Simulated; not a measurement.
# Rh2Ni2, a composed functional: a self-consistent calculation at fixed positions

Program: an electronic-structure code (development build), plane waves with its own PAW datasets. The cell is a slab in vacuum. It was generated, and needn't be a real material.

## Input

Lengths are in Å, energies in eV and positions fractional. Keys for the starting density, mixing and convergence are left out.

```yaml
crystal:
  lattice:
    - [3.070668, 0.0, 0.0]
    - [0.014006, -3.044527, 0.0]
    - [0.0, 0.0, 13.303012]
  atoms:
    - { symbol: Rh, position: [0.44202, 0.441708, 0.070191] }
    - { symbol: Rh, position: [0.434413, 0.576501, 0.28382] }
    - { symbol: Ni, position: [0.029391, 0.957994, 0.147019] }
    - { symbol: Ni, position: [0.836336, 0.947188, 0.374837] }
kpoints:
  mp_grid: { grid: [6, 6, 1], shift: [0.0, 0.5, 0.0] }
magnetization:
  spin_polarized: false
scf:
  occupations: { method: methfessel_paxton, width: 0.0338 }
  lower_state_search: "off"
hamiltonian:
  pseudopotentials: { kind: paw }
  xc: { exchange: rpbe, correlation: none }
basis:
  ecutwfc: 420
```

## Result

- Free energy: -24303.8629 eV per cell, -6075.9657 eV per atom (its zero depends on the PAW datasets)
- Energy extrapolated to zero smearing: -24303.8628 eV per cell
- Valence electrons: 70
- k-points at the start of the run: 18
- Spin: not polarised

Electrons near each atom are the smooth valence density's integral over a sphere (radii in Å: Rh 1.40, Ni 1.38). The spheres may overlap, only waves up to 11 Å⁻¹ are summed, and the values aren't ionic charges.

| Atom | Electrons |
|---|---|
| Rh 1 | 16.29 |
| Rh 2 | 16.42 |
| Ni 3 | 18.02 |
| Ni 4 | 17.79 |

Long-wave Fourier components of the smooth valence density, as its integral over the cell times exp(-iG·r), in electrons:

| h k l | d, Å | Re | Im |
|---|---|---|---|
| 0 0 1 | 13.303 | 9.64 | -49.9 |
| 0 0 2 | 6.652 | -8.88 | -4.89 |
| 0 0 3 | 4.434 | 7.88 | -18.9 |
| 0 0 4 | 3.326 | -21.0 | -12.7 |
| 1 0 0 | 3.071 | 0.42 | 0.97 |
| 0 1 0 | 3.045 | 6.44 | 9.21 |
| 1 0 1 | 2.992 | -3.32 | -14.0 |
| 1 0 -1 | 2.992 | -4.19 | -10.5 |
| 0 1 1 | 2.968 | 1.10 | -11.5 |
| 0 1 -1 | 2.968 | -17.1 | 0.58 |
| 1 0 2 | 2.788 | -15.7 | -0.19 |
| 1 0 -2 | 2.788 | 13.5 | 4.13 |
| 0 1 2 | 2.768 | -7.04 | -3.62 |
| 0 1 -2 | 2.768 | 4.28 | -11.1 |

This state isn't known to be the ground state.
